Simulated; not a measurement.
# BaAg2S2, HSE06 with spin-orbit coupling: a self-consistent calculation at fixed positions

Program: an electronic-structure code (development build), plane waves with its own PAW datasets. The cell is strained, with displaced atoms. It was generated, and needn't be a real material.

## Input

Lengths are in Å, energies in eV and positions fractional. Keys for the starting density, mixing and convergence are left out.

```yaml
crystal:
  lattice:
    - [4.401471, 0.005592, -0.009905]
    - [-2.195893, 3.815352, -0.003828]
    - [-0.016246, -0.01663, 7.199361]
  atoms:
    - { symbol: Ba, position: [0.033084, 0.043306, 0.967636] }
    - { symbol: Ag, position: [0.36259, 0.702799, 0.640648] }
    - { symbol: Ag, position: [0.675155, 0.323107, 0.383474] }
    - { symbol: S, position: [0.303922, 0.681793, 0.22661] }
    - { symbol: S, position: [0.674891, 0.355212, 0.69981] }
kpoints:
  mp_grid: { grid: [3, 3, 2], shift: [0, 0, 0] }
magnetization:
  noncollinear: true
  spin_orbit: true
scf:
  occupations: { method: methfessel_paxton, width: 0.1259 }
hamiltonian:
  pseudopotentials: { kind: paw_fr }
  xc: hse06
basis:
  ecutwfc: 420
```

## Result

The hybrid ran on the mesh above. Its free energy and density were then corrected to a 5×5×3 mesh, by adding the change that a PBE run showed between the two meshes.

- Free energy: -22948.0666 eV per cell, -4589.6133 eV per atom (its zero depends on the PAW datasets)
- Valence electrons: 60
- k-points at the start of the run: 10
- Spin: spinor wavefunctions, with every site's spin moment under 0.01 μB

Electrons near each atom are the smooth valence density's integral over a sphere (radii in Å: Ba 1.40, Ag 1.40, S 1.32). The spheres may overlap, only waves up to 11 Å⁻¹ are summed, and the values aren't ionic charges.

| Atom | Electrons |
|---|---|
| Ba 1 | 7.38 |
| Ag 2 | 18.06 |
| Ag 3 | 18.11 |
| S 4 | 5.30 |
| S 5 | 5.51 |

Long-wave Fourier components of the smooth valence density, as the integral over the cell of the density times exp(-iG·r), in electrons:

| h k l | d, Å | Re | Im |
|---|---|---|---|
| 0 0 1 | 7.199 | -17.2 | 3.16 |
| 0 1 0 | 3.818 | -9.81 | 0.06 |
| 1 0 0 | 3.817 | -14.2 | 0.64 |
| 1 -1 0 | 3.809 | -15.9 | 0.19 |
| 0 0 2 | 3.600 | -3.26 | -1.01 |
| 1 0 -1 | 3.381 | 3.88 | -2.44 |
| 0 1 -1 | 3.380 | 24.1 | -0.25 |
| 1 -1 -1 | 3.369 | 26.1 | 0.73 |
| 0 1 1 | 3.367 | -1.46 | 2.20 |
| 1 -1 1 | 3.365 | 3.46 | 3.94 |
| 1 0 1 | 3.364 | 25.1 | -6.91 |
| 1 0 -2 | 2.627 | 22.6 | -1.23 |
| 0 1 -2 | 2.625 | -16.6 | -4.53 |
| 1 -1 -2 | 2.618 | -12.9 | -3.73 |

This state isn't known to be the ground state.
